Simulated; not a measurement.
# SnMnF6, r2SCAN: a self-consistent calculation at fixed positions

Program: an electronic-structure code (development build), plane waves with its own PAW datasets. The cell matches entry 1537431 of the Crystallography Open Database, at 1.023 times its volume per atom.

## Input

Lengths are in Å, energies in eV and positions fractional. Keys for the starting density, mixing and convergence are left out.

```yaml
crystal:
  lattice:
    - [2.725226, 4.720222, 0.0]
    - [-2.725226, 4.720222, 0.0]
    - [0.0, -3.146815, 4.747232]
  atoms:
    - { symbol: Sn, position: [0.0, 0.0, 0.0] }
    - { symbol: Mn, position: [0.5, 0.5, 0.5] }
    - { symbol: F, position: [0.421, 0.809, 0.249] }
    - { symbol: F, position: [0.019, 0.421, 0.249] }
    - { symbol: F, position: [0.809, 0.019, 0.249] }
    - { symbol: F, position: [0.579, 0.191, 0.751] }
    - { symbol: F, position: [0.981, 0.579, 0.751] }
    - { symbol: F, position: [0.191, 0.981, 0.751] }
kpoints:
  mp_grid: { grid: [4, 4, 4], shift: [0.0, 0.0, 0.0] }
magnetization:
  spin_polarized: false
scf:
  occupations: { method: methfessel_paxton, width: 0.045 }
  lower_state_search: "off"
hamiltonian:
  pseudopotentials: { kind: paw }
  xc: r2scan
basis:
  ecutwfc: 500
```

## Result

- Free energy: -14798.4537 eV per cell, -1849.8067 eV per atom (its zero depends on the PAW datasets)
- Energy extrapolated to zero smearing: -14798.4506 eV per cell
- Valence electrons: 71
- k-points at the start of the run: 14
- Spin: not polarised

Electrons near each atom are the smooth valence density's integral over a sphere (radii in Å: Sn 1.40, Mn 1.40, F 0.96). The spheres may overlap, only waves up to 11 Å⁻¹ are summed, and the values aren't ionic charges.

| Atom | Electrons |
|---|---|
| Sn 1 | 12.29 |
| Mn 2 | 13.35 |
| F 3 | 6.68 |
| F 4 | 6.68 |
| F 5 | 6.68 |
| F 6 | 6.68 |
| F 7 | 6.68 |
| F 8 | 6.68 |

Long-wave Fourier components of the smooth valence density, as its integral over the cell times exp(-iG·r), in electrons:

| h k l | d, Å | Re | Im |
|---|---|---|---|
| 0 0 1 | 4.747 | -1.61 | 0.00 |
| 1 1 -1 | 4.481 | 4.16 | 0.00 |
| 0 1 0 | 4.481 | 4.16 | 0.00 |
| 1 0 0 | 4.481 | 4.16 | 0.00 |
| 0 1 -1 | 3.934 | 16.9 | 0.00 |
| 1 0 -1 | 3.934 | 16.9 | 0.00 |
| 1 1 0 | 3.934 | 16.9 | 0.00 |
| 0 1 1 | 2.842 | 21.2 | 0.00 |
| 1 0 1 | 2.842 | 21.2 | 0.00 |
| 1 1 -2 | 2.842 | 21.2 | 0.00 |
| 1 2 -1 | 2.725 | 3.27 | 0.00 |
| 2 1 -1 | 2.725 | 3.27 | 0.00 |
| 1 -1 0 | 2.725 | 3.27 | 0.00 |
| 0 1 -2 | 2.439 | -7.01 | 0.00 |

This state isn't known to be the ground state.
